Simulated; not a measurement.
# Sr2In4Bi4, PBE with spin-orbit coupling: a self-consistent calculation at fixed positions

Program: an electronic-structure code (development build), plane waves with its own PAW datasets. The cell is a known structure type with other elements put in, at an estimated volume. It was generated, and needn't be a real material.

## Input

Lengths are in Å, energies in eV and positions fractional. Keys for the starting density, mixing and convergence are left out.

```yaml
crystal:
  lattice:
    - [2.221933, 3.8485, 0.0]
    - [-2.221933, 3.8485, 0.0]
    - [0.0, 0.0, 19.331821]
  atoms:
    - { symbol: Sr, position: [0.0, 0.0, 0.5] }
    - { symbol: Sr, position: [0.0, 0.0, 0.0] }
    - { symbol: In, position: [0.6667, 0.6666, 0.32753] }
    - { symbol: In, position: [0.3334, 0.3333, 0.82753] }
    - { symbol: In, position: [0.6667, 0.6666, 0.17247] }
    - { symbol: In, position: [0.3333, 0.3333, 0.67247] }
    - { symbol: Bi, position: [0.3333, 0.3334, 0.39116] }
    - { symbol: Bi, position: [0.6666, 0.6667, 0.89116] }
    - { symbol: Bi, position: [0.3333, 0.3334, 0.10884] }
    - { symbol: Bi, position: [0.6667, 0.6667, 0.60884] }
kpoints:
  mp_grid: { grid: [5, 5, 1], shift: [0.0, 0.0, 0.0] }
magnetization:
  noncollinear: true
  spin_orbit: true
scf:
  occupations: { method: fermi_dirac }
hamiltonian:
  pseudopotentials: { kind: paw_fr }
  xc: pbe
basis:
  ecutwfc: 420
```

## Result

- Free energy: -79244.6948 eV per cell, -7924.4695 eV per atom (its zero depends on the PAW datasets)
- Energy extrapolated to zero smearing: -79244.6622 eV per cell
- Valence electrons: 132
- k-points at the start of the run: 9
- Spin: spinor wavefunctions, with every site's spin moment under 0.01 μB

Electrons near each atom are the smooth valence density's integral over a sphere (radii in Å: Sr 1.40, In 1.40, Bi 1.40). The spheres may overlap, only waves up to 11 Å⁻¹ are summed, and the values aren't ionic charges.

| Atom | Electrons |
|---|---|
| Sr 1 | 8.06 |
| Sr 2 | 8.06 |
| In 3 | 11.49 |
| In 4 | 11.49 |
| In 5 | 11.49 |
| In 6 | 11.49 |
| Bi 7 | 13.11 |
| Bi 8 | 13.11 |
| Bi 9 | 13.11 |
| Bi 10 | 13.11 |

Long-wave Fourier components of the smooth valence density, as its integral over the cell times exp(-iG·r), in electrons:

| h k l | d, Å | Re | Im |
|---|---|---|---|
| 0 0 2 | 9.666 | 1.92 | 0.00 |
| 0 0 4 | 4.833 | -43.2 | 0.00 |
| 0 1 0 | 3.849 | -26.5 | 0.00 |
| 1 0 0 | 3.849 | -26.5 | 0.00 |
| 1 1 0 | 3.849 | -26.5 | 0.00 |
| 0 1 1 | 3.774 | 5.93 | 0.02 |
| 0 1 -1 | 3.774 | -5.93 | -0.02 |
| 1 1 1 | 3.774 | -5.93 | -0.01 |
| 1 1 -1 | 3.774 | 5.94 | 0.01 |
| 1 0 1 | 3.774 | 5.93 | -0.01 |
| 1 0 -1 | 3.774 | -5.94 | 0.01 |
| 0 1 2 | 3.575 | 17.0 | 0.00 |
| 0 1 -2 | 3.575 | 17.0 | 0.00 |
| 1 1 2 | 3.575 | 17.0 | 0.01 |

This state isn't known to be the ground state.
